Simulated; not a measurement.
# ErSi2Fe2, r2SCAN +U: a self-consistent calculation at fixed positions

Program: an electronic-structure code (development build), plane waves with its own PAW datasets. The cell is a known structure type with other elements put in, at an estimated volume. It was generated, and needn't be a real material.

## Input

Lengths are in Å, energies in eV and positions fractional. Keys for the starting density, mixing and convergence are left out.

```yaml
crystal:
  lattice:
    - [0.0, 3.91360262, 0.0]
    - [3.91360262, 0.0, 0.0]
    - [1.95680131, 1.95680131, -4.87910759]
  atoms:
    - { symbol: Er, position: [0.0, 0.0, 0.0], spin: 3.0 }
    - { symbol: Si, position: [0.3648, 0.3648, 0.2704] }
    - { symbol: Si, position: [0.6352, 0.6352, 0.7296] }
    - { symbol: Fe, position: [0.75, 0.25, 0.5], spin: -4.0 }
    - { symbol: Fe, position: [0.25, 0.75, 0.5], spin: 4.0 }
kpoints:
  mp_grid: { grid: [5, 5, 4], shift: [0.5, 0.5, 0.5] }
magnetization:
  spin_polarized: true
scf:
  occupations: { method: fermi_dirac, width: 0.1087 }
hamiltonian:
  pseudopotentials: { kind: paw }
  xc: r2scan
  hubbard:
    projectors: all-electron-ortho-atomic
    sites:
      - { species: Er, l: f, u_eff: 5.29 }
      - { species: Fe, l: d, u_eff: 6.64 }
basis:
  ecutwfc: 500
```

## Result

- Free energy: -22344.8970 eV per cell, -4468.9794 eV per atom (its zero depends on the PAW datasets)
- Energy extrapolated to zero smearing: -22344.8702 eV per cell
- Valence electrons: 62
- k-points at the start of the run: 50 (the crystal's symmetry wasn't imposed)
- Spin: collinear
- Total spin moment of the cell: about 3.1 μB

Electrons near each atom are the smooth valence density's integral over a sphere (radii in Å: Er 1.40, Si 1.40, Fe 1.40). The spheres may overlap, only waves up to 11 Å⁻¹ are summed, and the values aren't ionic charges. The spin moments are the program's own, from other spheres that don't overlap.

| Atom | Electrons | Spin moment, μB |
|---|---|---|
| Er 1 | 19.86 | 3.06 |
| Si 2 | 3.98 | -0.02 |
| Si 3 | 3.98 | 0.00 |
| Fe 4 | 16.21 | -2.56 |
| Fe 5 | 16.21 | 2.56 |

Long-wave Fourier components of the smooth valence density, as its integral over the cell times exp(-iG·r), in electrons:

| h k l | d, Å | Re | Im |
|---|---|---|---|
| 0 0 1 | 4.879 | -10.3 | 0.00 |
| 0 1 0 | 3.632 | 13.8 | 0.00 |
| 1 0 0 | 3.632 | 13.7 | 0.00 |
| 0 1 1 | 3.632 | 13.8 | 0.00 |
| 1 0 1 | 3.632 | 13.7 | 0.00 |
| 1 1 1 | 2.767 | -6.66 | 0.00 |
| 1 -1 0 | 2.767 | -6.66 | 0.00 |
| 0 1 2 | 2.502 | 13.4 | 0.00 |
| 0 1 -1 | 2.502 | 13.4 | 0.00 |
| 1 0 2 | 2.502 | 13.5 | 0.00 |
| 1 0 -1 | 2.502 | 13.5 | 0.00 |
| 0 0 2 | 2.440 | 31.3 | 0.00 |
| 1 1 0 | 2.407 | 31.7 | 0.00 |
| 1 1 2 | 2.407 | 31.7 | 0.00 |

This state isn't known to be the ground state. An open f shell has many self-consistent states, and a run often ends in a higher one.
